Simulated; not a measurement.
# Al2K2O4, r2SCAN: a self-consistent calculation at fixed positions

Program: an electronic-structure code (development build), plane waves with its own PAW datasets. The cell matches entry 2105208 of the Crystallography Open Database, at 1.032 times its volume per atom.

## Input

Lengths are in Å, energies in eV and positions fractional. Keys for the starting density, mixing and convergence are left out.

```yaml
crystal:
  lattice:
    - [0.0, 3.957717, 3.957717]
    - [3.957717, 0.0, 3.957717]
    - [3.957717, 3.957717, 0.0]
  atoms:
    - { symbol: Al, position: [0.125, 0.125, 0.125] }
    - { symbol: Al, position: [0.875, 0.875, 0.875] }
    - { symbol: K, position: [0.375, 0.375, 0.375] }
    - { symbol: K, position: [0.625, 0.625, 0.625] }
    - { symbol: O, position: [0.0, 0.0, 0.0] }
    - { symbol: O, position: [0.5, 0.0, 0.0] }
    - { symbol: O, position: [0.0, 0.0, 0.5] }
    - { symbol: O, position: [0.0, 0.5, 0.0] }
kpoints:
  mp_grid: { grid: [4, 4, 4], shift: [0.0, 0.0, 0.0] }
magnetization:
  spin_polarized: false
scf:
  occupations: { method: gaussian, width: 0.1656 }
  lower_state_search: "off"
hamiltonian:
  pseudopotentials: { kind: paw }
  xc: r2scan
basis:
  ecutwfc: 500
```

## Result

- Free energy: -6451.5412 eV per cell, -806.4427 eV per atom (its zero depends on the PAW datasets)
- Energy extrapolated to zero smearing: -6451.5412 eV per cell
- Valence electrons: 48
- k-points at the start of the run: 8
- Spin: not polarised

Electrons near each atom are the smooth valence density's integral over a sphere (radii in Å: Al 1.40, K 1.40, O 0.95). The spheres may overlap, only waves up to 11 Å⁻¹ are summed, and the values aren't ionic charges.

| Atom | Electrons |
|---|---|
| Al 1 | 5.09 |
| Al 2 | 5.09 |
| K 3 | 7.80 |
| K 4 | 7.80 |
| O 5 | 5.88 |
| O 6 | 5.88 |
| O 7 | 5.88 |
| O 8 | 5.88 |

Long-wave Fourier components of the smooth valence density, as its integral over the cell times exp(-iG·r), in electrons:

| h k l | d, Å | Re | Im |
|---|---|---|---|
| 0 0 1 | 4.570 | 3.60 | 0.00 |
| 0 1 0 | 4.570 | 3.60 | 0.00 |
| 1 0 0 | 4.570 | 3.60 | 0.00 |
| 1 1 1 | 4.570 | -3.60 | 0.00 |
| 1 2 1 | 2.799 | -9.97 | 0.00 |
| 2 1 1 | 2.799 | -9.97 | 0.00 |
| 0 1 -1 | 2.799 | 9.97 | 0.00 |
| 1 0 -1 | 2.799 | 9.97 | 0.00 |
| 1 1 2 | 2.799 | -9.97 | 0.00 |
| 1 -1 0 | 2.799 | 9.97 | 0.00 |
| 0 1 2 | 2.387 | 13.1 | 0.00 |
| 0 2 1 | 2.387 | 13.1 | 0.00 |
| 1 0 2 | 2.387 | 13.1 | 0.00 |
| 1 1 -1 | 2.387 | -13.1 | 0.00 |

This state isn't known to be the ground state.
